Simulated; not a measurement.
# AuF3Sb2I2, r2SCAN: a self-consistent calculation at fixed positions

Program: an electronic-structure code (development build), plane waves with its own PAW datasets. The cell is a stack of two films. It was generated, and needn't be a real material.

## Input

Lengths are in Å, energies in eV and positions fractional. Keys for the starting density, mixing and convergence are left out.

```yaml
crystal:
  lattice:
    - [3.943358, -0.002118, -0.005772]
    - [-0.002118, 3.937201, -0.011824]
    - [-0.019177, -0.039281, 13.089696]
  atoms:
    - { symbol: Au, position: [0.049374, 0.159622, 0.071275] }
    - { symbol: F, position: [0.567396, 0.729869, 0.073896] }
    - { symbol: Sb, position: [0.280321, 0.115678, 0.715608] }
    - { symbol: Sb, position: [0.737141, 0.620997, 0.44554] }
    - { symbol: I, position: [0.273669, 0.102193, 0.306506] }
    - { symbol: I, position: [0.767376, 0.59587, 0.863188] }
    - { symbol: F, position: [0.79463, 0.128191, 0.580877] }
    - { symbol: F, position: [0.314886, 0.592026, 0.568981] }
kpoints:
  mp_grid: { grid: [5, 5, 2], shift: [0.5, 0.0, 0.0] }
magnetization:
  spin_polarized: false
scf:
  occupations: { method: fermi_dirac }
  lower_state_search: "off"
hamiltonian:
  pseudopotentials: { kind: paw }
  xc: r2scan
basis:
  ecutwfc: 500
```

## Result

- Free energy: -43642.2965 eV per cell, -5455.2871 eV per atom (its zero depends on the PAW datasets)
- Energy extrapolated to zero smearing: -43642.2338 eV per cell
- Valence electrons: 104
- k-points at the start of the run: 26
- Spin: not polarised

Electrons near each atom are the smooth valence density's integral over a sphere (radii in Å: Au 1.40, F 0.96, Sb 1.40, I 1.40). The spheres may overlap, only waves up to 11 Å⁻¹ are summed, and the values aren't ionic charges.

| Atom | Electrons |
|---|---|
| Au 1 | 17.46 |
| F 2 | 6.59 |
| Sb 3 | 12.62 |
| Sb 4 | 12.63 |
| I 5 | 15.00 |
| I 6 | 14.96 |
| F 7 | 6.63 |
| F 8 | 6.64 |

Long-wave Fourier components of the smooth valence density, as its integral over the cell times exp(-iG·r), in electrons:

| h k l | d, Å | Re | Im |
|---|---|---|---|
| 0 0 1 | 13.089 | -1.09 | 1.45 |
| 0 0 2 | 6.545 | 7.24 | -2.24 |
| 0 0 3 | 4.363 | 3.82 | -13.8 |
| 1 0 0 | 3.943 | 3.82 | -1.32 |
| 0 1 0 | 3.937 | 5.90 | -7.03 |
| 1 0 -1 | 3.779 | 18.2 | 5.12 |
| 0 1 -1 | 3.776 | 6.95 | 6.85 |
| 1 0 1 | 3.773 | 2.27 | 0.39 |
| 0 1 1 | 3.764 | -1.90 | -12.0 |
| 0 1 -2 | 3.383 | -0.63 | 26.5 |
| 1 0 -2 | 3.382 | 20.1 | 25.5 |
| 1 0 2 | 3.373 | -8.10 | 16.4 |
| 0 1 2 | 3.365 | -27.8 | -3.67 |
| 0 0 4 | 3.272 | -8.70 | -26.2 |

This state isn't known to be the ground state.
